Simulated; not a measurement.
# Bi2Pd2I2, r2SCAN: a self-consistent calculation at fixed positions

Program: an electronic-structure code (development build), plane waves with its own PAW datasets. The cell is a known structure type with other elements put in, then strained and with its atoms displaced. It was generated, and needn't be a real material.

## Input

Lengths are in Å, energies in eV and positions fractional. Keys for the starting density, mixing and convergence are left out.

```yaml
crystal:
  lattice:
    - [4.1931, 0.050581, -0.005849]
    - [0.050581, 4.109367, 0.082118]
    - [-0.013406, 0.188228, 9.396051]
  atoms:
    - { symbol: Bi, position: [0.261642, 0.248322, 0.129696] }
    - { symbol: Bi, position: [0.761588, 0.732778, 0.866423] }
    - { symbol: Pd, position: [0.241618, 0.746591, 0.00044] }
    - { symbol: Pd, position: [0.74083, 0.263017, 0.001134] }
    - { symbol: I, position: [0.251436, 0.256903, 0.661224] }
    - { symbol: I, position: [0.750763, 0.744683, 0.338506] }
kpoints:
  mp_grid: { grid: [4, 5, 2], shift: [0.0, 0.5, 0.5] }
magnetization:
  spin_polarized: false
scf:
  occupations: { method: cold, width: 0.1168 }
  lower_state_search: "off"
hamiltonian:
  pseudopotentials: { kind: paw }
  xc: r2scan
basis:
  ecutwfc: 500
```

## Result

- Free energy: -53845.4837 eV per cell, -8974.2473 eV per atom (its zero depends on the PAW datasets)
- Energy extrapolated to zero smearing: -53845.4825 eV per cell
- Valence electrons: 100
- k-points at the start of the run: 20
- Spin: not polarised

Electrons near each atom are the smooth valence density's integral over a sphere (radii in Å: Bi 1.40, Pd 1.40, I 1.40). The spheres may overlap, only waves up to 11 Å⁻¹ are summed, and the values aren't ionic charges.

| Atom | Electrons |
|---|---|
| Bi 1 | 13.37 |
| Bi 2 | 13.34 |
| Pd 3 | 18.07 |
| Pd 4 | 18.11 |
| I 5 | 15.04 |
| I 6 | 15.03 |

Long-wave Fourier components of the smooth valence density, as its integral over the cell times exp(-iG·r), in electrons:

| h k l | d, Å | Re | Im |
|---|---|---|---|
| 0 0 1 | 9.390 | 36.0 | 0.04 |
| 0 0 2 | 4.695 | 16.0 | -0.36 |
| 1 0 0 | 4.192 | -0.13 | 0.00 |
| 0 1 0 | 4.106 | -3.43 | -0.01 |
| 1 0 -1 | 3.833 | -6.33 | -1.06 |
| 1 0 1 | 3.823 | 6.21 | 0.74 |
| 0 1 1 | 3.819 | 4.56 | -1.10 |
| 0 1 -1 | 3.708 | -7.65 | 0.77 |
| 0 1 2 | 3.154 | -36.2 | -1.25 |
| 1 0 -2 | 3.133 | 34.9 | -1.75 |
| 0 0 3 | 3.130 | 32.0 | -0.78 |
| 1 0 2 | 3.122 | -35.0 | 0.88 |
| 0 1 -2 | 3.031 | 33.3 | 0.45 |
| 1 1 0 | 2.970 | -12.4 | 1.03 |

This state isn't known to be the ground state.
